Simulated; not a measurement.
# Hf6Si6Ni4, PBEsol +U: a self-consistent calculation at fixed positions

Program: an electronic-structure code (development build), plane waves with its own PAW datasets. The cell is strained, with displaced atoms. It was generated, and needn't be a real material.

## Input

Lengths are in Å, energies in eV and positions fractional. Keys for the starting density, mixing and convergence are left out.

```yaml
crystal:
  lattice:
    - [3.778137, 0.011757, -0.034216]
    - [1.873935, -4.852542, 0.013694]
    - [0.116133, 0.081223, -12.764707]
  atoms:
    - { symbol: Hf, position: [0.116912, 0.752054, 0.748695] }
    - { symbol: Hf, position: [0.881965, 0.28157, 0.259098] }
    - { symbol: Si, position: [0.7793, 0.364087, 0.745479] }
    - { symbol: Si, position: [0.145485, 0.713871, 0.256543] }
    - { symbol: Si, position: [0.136604, 0.752789, 0.949832] }
    - { symbol: Si, position: [0.854682, 0.24186, 0.443156] }
    - { symbol: Si, position: [0.896114, 0.26666, 0.039305] }
    - { symbol: Si, position: [0.162613, 0.781955, 0.537709] }
    - { symbol: Ni, position: [0.705547, 0.542738, 0.909438] }
    - { symbol: Ni, position: [0.258507, 0.431829, 0.410451] }
    - { symbol: Ni, position: [0.24435, 0.45662, 0.086906] }
    - { symbol: Ni, position: [0.701032, 0.507057, 0.582121] }
    - { symbol: Hf, position: [0.416642, 0.144496, 0.877094] }
    - { symbol: Hf, position: [0.546142, 0.913143, 0.373982] }
    - { symbol: Hf, position: [0.5916, 0.850294, 0.113268] }
    - { symbol: Hf, position: [0.425132, 0.185092, 0.617791] }
kpoints:
  mp_grid: { grid: [5, 4, 2], shift: [0.0, 0.0, 0.0] }
magnetization:
  spin_polarized: false
scf:
  occupations: { method: fermi_dirac }
  lower_state_search: "off"
hamiltonian:
  pseudopotentials: { kind: paw }
  xc: pbesol
  hubbard:
    projectors: all-electron-ortho-atomic
    sites: [{ species: Ni, l: d, u_eff: 1.02 }]
basis:
  ecutwfc: 420
```

## Result

- Free energy: -120546.2371 eV per cell, -7534.1398 eV per atom (its zero depends on the PAW datasets)
- Energy extrapolated to zero smearing: -120546.1110 eV per cell
- Valence electrons: 252
- k-points at the start of the run: 22
- Spin: not polarised

Electrons near each atom are the smooth valence density's integral over a sphere (radii in Å: Hf 1.40, Si 1.40, Ni 1.38). The spheres may overlap, only waves up to 11 Å⁻¹ are summed, and the values aren't ionic charges.

| Atom | Electrons |
|---|---|
| Hf 1 | 24.15 |
| Hf 2 | 24.24 |
| Si 3 | 4.07 |
| Si 4 | 3.82 |
| Si 5 | 4.07 |
| Si 6 | 4.49 |
| Si 7 | 4.18 |
| Si 8 | 3.83 |
| Ni 9 | 18.51 |
| Ni 10 | 18.43 |
| Ni 11 | 18.37 |
| Ni 12 | 18.52 |
| Hf 13 | 24.11 |
| Hf 14 | 24.33 |
| Hf 15 | 24.07 |
| Hf 16 | 24.25 |

Eigenvalues of the Hubbard occupation matrices (for one spin):

- Ni 9 3d: 0.87 0.88 0.89 0.90 0.91
- Ni 10 3d: 0.86 0.88 0.89 0.90 0.91
- Ni 11 3d: 0.88 0.88 0.89 0.90 0.91
- Ni 12 3d: 0.87 0.88 0.89 0.89 0.90

Long-wave Fourier components of the smooth valence density, as the integral over the cell of the density times exp(-iG·r), in electrons:

| h k l | d, Å | Re | Im |
|---|---|---|---|
| 0 0 1 | 12.762 | -1.38 | -0.32 |
| 0 0 2 | 6.381 | -6.24 | 4.79 |
| 0 1 0 | 4.858 | -13.6 | -13.5 |
| 0 1 -1 | 4.559 | 4.48 | 16.7 |
| 0 1 1 | 4.521 | -5.68 | 10.3 |
| 0 0 3 | 4.254 | 5.43 | -0.71 |
| 0 1 -2 | 3.889 | -22.9 | -13.0 |
| 0 1 2 | 3.842 | -13.9 | 6.48 |
| 1 0 0 | 3.528 | -43.0 | -3.49 |
| 1 1 0 | 3.514 | -44.8 | 3.41 |
| 1 0 1 | 3.420 | 19.9 | -2.07 |
| 1 1 1 | 3.398 | -26.5 | 8.32 |
| 1 0 -1 | 3.382 | -14.7 | 6.80 |
| 1 1 -1 | 3.377 | 14.1 | -17.1 |

This state isn't known to be the ground state. Spin polarisation was switched off, and a magnetic state may lie much lower.
